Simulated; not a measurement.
# Rh3Pa, PBE: a self-consistent calculation at fixed positions

Program: an electronic-structure code (development build), plane waves with its own PAW datasets. The cell matches entry 1523566 of the Crystallography Open Database, at 1.027 times its volume per atom.

## Input

Lengths are in Å, energies in eV and positions fractional. Keys for the starting density, mixing and convergence are left out.

```yaml
crystal:
  lattice:
    - [4.072941, 0.0, 0.0]
    - [0.0, 4.072941, 0.0]
    - [0.0, 0.0, 4.072941]
  atoms:
    - { symbol: Rh, position: [0.0, 0.5, 0.5] }
    - { symbol: Rh, position: [0.5, 0.0, 0.5] }
    - { symbol: Rh, position: [0.5, 0.5, 0.0] }
    - { symbol: Pa, position: [0.0, 0.0, 0.0] }
kpoints:
  mp_grid: { grid: [5, 5, 5], shift: [0.0, 0.0, 0.0] }
magnetization:
  spin_polarized: false
scf:
  occupations: { method: fermi_dirac }
  lower_state_search: "off"
hamiltonian:
  pseudopotentials: { kind: paw }
  xc: pbe
basis:
  ecutwfc: 420
```

## Result

- Free energy: -32860.0540 eV per cell, -8215.0135 eV per atom (its zero depends on the PAW datasets)
- Energy extrapolated to zero smearing: -32859.9902 eV per cell
- Valence electrons: 64
- k-points at the start of the run: 10
- Spin: not polarised

Electrons near each atom are the smooth valence density's integral over a sphere (radii in Å: Rh 1.40, Pa 1.40). The spheres may overlap, only waves up to 11 Å⁻¹ are summed, and the values aren't ionic charges.

| Atom | Electrons |
|---|---|
| Rh 1 | 16.36 |
| Rh 2 | 16.36 |
| Rh 3 | 16.36 |
| Pa 4 | 9.90 |

Long-wave Fourier components of the smooth valence density, as its integral over the cell times exp(-iG·r), in electrons:

| h k l | d, Å | Re | Im |
|---|---|---|---|
| 0 0 1 | 4.073 | -5.85 | 0.00 |
| 0 1 0 | 4.073 | -5.85 | 0.00 |
| 1 0 0 | 4.073 | -5.85 | 0.00 |
| 0 1 1 | 2.880 | -6.02 | 0.00 |
| 0 1 -1 | 2.880 | -6.02 | 0.00 |
| 1 0 1 | 2.880 | -6.02 | 0.00 |
| 1 0 -1 | 2.880 | -6.02 | 0.00 |
| 1 1 0 | 2.880 | -6.02 | 0.00 |
| 1 -1 0 | 2.880 | -6.02 | 0.00 |
| 1 1 1 | 2.352 | 27.6 | 0.00 |
| 1 1 -1 | 2.352 | 27.6 | 0.00 |
| 1 -1 1 | 2.352 | 27.6 | 0.00 |
| 1 -1 -1 | 2.352 | 27.6 | 0.00 |
| 0 0 2 | 2.037 | 22.2 | 0.00 |

This state isn't known to be the ground state.
